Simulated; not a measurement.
# SeGd, PBE: a self-consistent calculation at fixed positions

Program: an electronic-structure code (development build), plane waves with its own PAW datasets. The system is an isolated atom, molecule or cluster in a periodic box.

## Input

Lengths are in Å, energies in eV and positions fractional. Keys for the starting density, mixing and convergence are left out.

```yaml
crystal:
  lattice:
    - [6.249116, 0.0, 0.0]
    - [0.0, 8.789047, 0.0]
    - [0.0, 0.0, 10.212021]
  atoms:
    - { symbol: Se, position: [0.478388, 0.934626, 0.02641] }
    - { symbol: Gd, position: [0.633072, 0.276718, 0.833398] }
kpoints:
  mp_grid: { grid: [1, 1, 1], shift: [0.0, 0.0, 0.0] }
magnetization:
  spin_polarized: false
scf:
  occupations: { method: fermi_dirac }
  lower_state_search: "off"
hamiltonian:
  pseudopotentials: { kind: paw }
  xc: pbe
basis:
  ecutwfc: 420
```

## Result

- Free energy: -14791.1430 eV per cell, -7395.5715 eV per atom (its zero depends on the PAW datasets)
- Energy extrapolated to zero smearing: -14790.5151 eV per cell
- Valence electrons: 34
- k-points at the start of the run: 1
- Spin: not polarised

Electrons near each atom are the smooth valence density's integral over a sphere (radii in Å: Se 1.40, Gd 1.40). The spheres may overlap, only waves up to 11 Å⁻¹ are summed, and the values aren't ionic charges.

| Atom | Electrons |
|---|---|
| Se 1 | 14.63 |
| Gd 2 | 15.70 |

Long-wave Fourier components of the smooth valence density, as its integral over the cell times exp(-iG·r), in electrons:

| h k l | d, Å | Re | Im |
|---|---|---|---|
| 0 0 1 | 10.212 | 23.8 | 11.8 |
| 0 1 0 | 8.789 | 11.6 | -9.80 |
| 0 1 1 | 6.662 | 26.3 | -6.24 |
| 0 1 -1 | 6.662 | -1.83 | 2.68 |
| 1 0 0 | 6.249 | -24.6 | 9.12 |
| 1 0 1 | 5.330 | -28.2 | -2.60 |
| 1 0 -1 | 5.330 | -9.13 | 9.52 |
| 0 0 2 | 5.106 | 5.97 | 7.95 |
| 1 1 0 | 5.093 | -0.07 | 0.45 |
| 1 -1 0 | 5.093 | -22.2 | -7.35 |
| 1 1 1 | 4.558 | -13.0 | 8.65 |
| 1 1 -1 | 4.558 | 1.78 | -14.9 |
| 1 -1 1 | 4.558 | -7.14 | -6.97 |
| 1 -1 -1 | 4.558 | -26.8 | 3.43 |

This state isn't known to be the ground state.
